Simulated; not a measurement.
# Al2Th, PBE: a self-consistent calculation at fixed positions

Program: an electronic-structure code (development build), plane waves with its own PAW datasets. The cell matches entry 2310353 of the Crystallography Open Database, at 1.045 times its volume per atom.

## Input

Lengths are in Å, energies in eV and positions fractional. Keys for the starting density, mixing and convergence are left out.

```yaml
crystal:
  lattice:
    - [4.453019, 0.0, 0.0]
    - [-2.226509, 3.856428, 0.0]
    - [0.0, 0.0, 4.22367]
  atoms:
    - { symbol: Al, position: [0.3333, 0.6667, 0.5] }
    - { symbol: Al, position: [0.6666, 0.3333, 0.5] }
    - { symbol: Th, position: [0.0, 0.0, 0.0] }
kpoints:
  mp_grid: { grid: [5, 5, 4], shift: [0.0, 0.0, 0.0] }
magnetization:
  spin_polarized: false
scf:
  occupations: { method: fermi_dirac }
  lower_state_search: "off"
hamiltonian:
  pseudopotentials: { kind: paw }
  xc: pbe
basis:
  ecutwfc: 420
```

## Result

- Free energy: -14309.9875 eV per cell, -4769.9958 eV per atom (its zero depends on the PAW datasets)
- Energy extrapolated to zero smearing: -14309.9703 eV per cell
- Valence electrons: 18
- k-points at the start of the run: 27
- Spin: not polarised

Electrons near each atom are the smooth valence density's integral over a sphere (radii in Å: Al 1.40, Th 1.40). The spheres may overlap, only waves up to 11 Å⁻¹ are summed, and the values aren't ionic charges.

| Atom | Electrons |
|---|---|
| Al 1 | 2.20 |
| Al 2 | 2.20 |
| Th 3 | 8.45 |

Long-wave Fourier components of the smooth valence density, as its integral over the cell times exp(-iG·r), in electrons:

| h k l | d, Å | Re | Im |
|---|---|---|---|
| 0 0 1 | 4.224 | 3.78 | 0.00 |
| 0 1 0 | 3.856 | 4.57 | 0.00 |
| 1 0 0 | 3.856 | 4.57 | 0.00 |
| 1 -1 0 | 3.856 | 4.57 | 0.00 |
| 0 1 1 | 2.848 | 3.67 | 0.00 |
| 0 1 -1 | 2.848 | 3.67 | 0.00 |
| 1 0 1 | 2.848 | 3.67 | 0.00 |
| 1 0 -1 | 2.848 | 3.67 | 0.00 |
| 1 -1 1 | 2.848 | 3.67 | 0.00 |
| 1 -1 -1 | 2.848 | 3.67 | 0.00 |
| 1 -2 0 | 2.227 | 1.57 | 0.00 |
| 1 1 0 | 2.227 | 1.57 | 0.00 |
| 2 -1 0 | 2.227 | 1.57 | 0.00 |
| 0 0 2 | 2.112 | 1.21 | 0.00 |

This state isn't known to be the ground state.
